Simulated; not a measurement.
# YSe, r2SCAN: a self-consistent calculation at fixed positions

Program: an electronic-structure code (development build), plane waves with its own PAW datasets. The cell is a known structure type with other elements put in, at an estimated volume, with no exact symmetry. It was generated, and needn't be a real material.

## Input

Lengths are in Å, energies in eV and positions fractional. Keys for the starting density, mixing and convergence are left out.

```yaml
crystal:
  lattice:
    - [-0.057614, 2.88915938, 2.85293376]
    - [2.77981582, 0.03444318, 2.76087658]
    - [2.78721367, 2.80450104, 0.02704434]
  atoms:
    - { symbol: "Y", position: [0.512522, 0.479895, 0.510174] }
    - { symbol: Se, position: [0.021924, 0.999636, 0.984508] }
kpoints:
  mp_grid: { grid: [5, 6, 6], shift: [0.5, 0.5, 0.5] }
magnetization:
  spin_polarized: false
scf:
  occupations: { method: fermi_dirac }
  lower_state_search: "off"
hamiltonian:
  pseudopotentials: { kind: paw }
  xc: r2scan
basis:
  ecutwfc: 500
```

## Result

- Free energy: -9341.7692 eV per cell, -4670.8846 eV per atom (its zero depends on the PAW datasets)
- Energy extrapolated to zero smearing: -9341.7504 eV per cell
- Valence electrons: 27
- k-points at the start of the run: 90
- Spin: not polarised

Electrons near each atom are the smooth valence density's integral over a sphere (radii in Å: Y 1.40, Se 1.40). The spheres may overlap, only waves up to 11 Å⁻¹ are summed, and the values aren't ionic charges.

| Atom | Electrons |
|---|---|
| Y 1 | 8.97 |
| Se 2 | 15.35 |

Long-wave Fourier components of the smooth valence density, as its integral over the cell times exp(-iG·r), in electrons:

| h k l | d, Å | Re | Im |
|---|---|---|---|
| 1 0 0 | 3.337 | 5.70 | -1.15 |
| 1 1 1 | 3.247 | 5.77 | -0.35 |
| 0 0 1 | 3.206 | 5.72 | 1.48 |
| 0 1 0 | 3.194 | 5.81 | -0.69 |
| 1 0 1 | 2.827 | 15.3 | -1.12 |
| 0 1 1 | 2.811 | 15.2 | 1.34 |
| 1 1 0 | 2.791 | 15.1 | -1.17 |
| 2 1 1 | 2.029 | 10.7 | -1.66 |
| 1 -1 0 | 2.011 | 10.5 | -1.67 |
| 1 0 -1 | 2.003 | 10.4 | -1.86 |
| 1 1 2 | 1.977 | 10.4 | 0.24 |
| 1 2 1 | 1.959 | 10.3 | 0.02 |
| 0 1 -1 | 1.946 | 10.1 | -0.22 |
| 2 0 1 | 1.734 | 4.52 | -0.74 |

This state isn't known to be the ground state.
